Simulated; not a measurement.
# B4P2Fe9Co, PBE: a self-consistent calculation at fixed positions

Program: an electronic-structure code (development build), plane waves with its own PAW datasets. The cell is a crystal's, with a point defect. It was generated, and needn't be a real material.

## Input

Lengths are in Å, energies in eV and positions fractional. Keys for the starting density, mixing and convergence are left out.

```yaml
crystal:
  lattice:
    - [-0.024381, 5.372817, -0.056961]
    - [5.45561, -0.024381, 0.045983]
    - [2.672282, 2.727896, -5.188146]
  atoms:
    - { symbol: B, position: [0.882533, 0.38097, 0.996839] }
    - { symbol: B, position: [0.369194, 0.108013, 0.023819] }
    - { symbol: B, position: [0.107028, 0.610473, 0.973615] }
    - { symbol: B, position: [0.601657, 0.90199, 0.995268] }
    - { symbol: P, position: [0.262153, 0.273959, 0.516751] }
    - { symbol: P, position: [0.747183, 0.768112, 0.49029] }
    - { symbol: Fe, position: [0.959681, 0.979405, 0.04186] }
    - { symbol: Fe, position: [0.522779, 0.53099, 0.954934] }
    - { symbol: Fe, position: [0.805408, 0.270185, 0.769695] }
    - { symbol: Fe, position: [0.305746, 0.472114, 0.742246] }
    - { symbol: Fe, position: [0.440775, 0.961593, 0.695632] }
    - { symbol: Co, position: [0.977745, 0.827107, 0.715635] }
    - { symbol: Fe, position: [0.684173, 0.558111, 0.257116] }
    - { symbol: Fe, position: [0.182817, 0.65327, 0.278917] }
    - { symbol: Fe, position: [0.02556, 0.194601, 0.282633] }
    - { symbol: Fe, position: [0.534815, 0.054637, 0.247474] }
kpoints:
  mp_grid: { grid: [4, 4, 4], shift: [0.0, 0.0, 0.5] }
magnetization:
  spin_polarized: false
scf:
  occupations: { method: fermi_dirac }
  lower_state_search: "off"
hamiltonian:
  pseudopotentials: { kind: paw }
  xc: pbe
basis:
  ecutwfc: 420
```

## Result

- Free energy: -47588.3798 eV per cell, -2974.2737 eV per atom (its zero depends on the PAW datasets)
- Energy extrapolated to zero smearing: -47588.0081 eV per cell
- Valence electrons: 183
- k-points at the start of the run: 32
- Spin: not polarised

Electrons near each atom are the smooth valence density's integral over a sphere (radii in Å: B 1.15, P 1.39, Fe 1.40, Co 1.39). The spheres may overlap, only waves up to 11 Å⁻¹ are summed, and the values aren't ionic charges.

| Atom | Electrons |
|---|---|
| B 1 | 3.57 |
| B 2 | 3.39 |
| B 3 | 3.60 |
| B 4 | 3.57 |
| P 5 | 5.57 |
| P 6 | 5.41 |
| Fe 7 | 16.83 |
| Fe 8 | 16.64 |
| Fe 9 | 16.69 |
| Fe 10 | 16.73 |
| Fe 11 | 16.46 |
| Co 12 | 17.29 |
| Fe 13 | 16.50 |
| Fe 14 | 16.28 |
| Fe 15 | 16.26 |
| Fe 16 | 16.66 |

Long-wave Fourier components of the smooth valence density, as its integral over the cell times exp(-iG·r), in electrons:

| h k l | d, Å | Re | Im |
|---|---|---|---|
| 0 0 1 | 5.181 | 16.7 | 0.91 |
| 0 1 0 | 4.860 | 2.18 | 3.29 |
| 1 0 1 | 4.810 | 3.09 | 6.32 |
| 0 1 1 | 4.794 | -5.23 | -1.98 |
| 1 0 0 | 4.729 | 1.58 | 3.14 |
| 1 -1 0 | 3.844 | 5.61 | 6.57 |
| 1 1 1 | 3.811 | 7.97 | 9.07 |
| 1 -1 1 | 3.127 | 17.3 | 2.08 |
| 1 1 2 | 3.075 | 14.1 | 6.25 |
| 1 1 0 | 3.065 | 20.9 | 5.55 |
| 1 -1 -1 | 3.049 | 14.8 | 1.89 |
| 0 1 -1 | 2.941 | -1.68 | -0.52 |
| 1 0 2 | 2.933 | -4.16 | 2.32 |
| 0 1 2 | 2.897 | 9.24 | -18.3 |

This state isn't known to be the ground state.
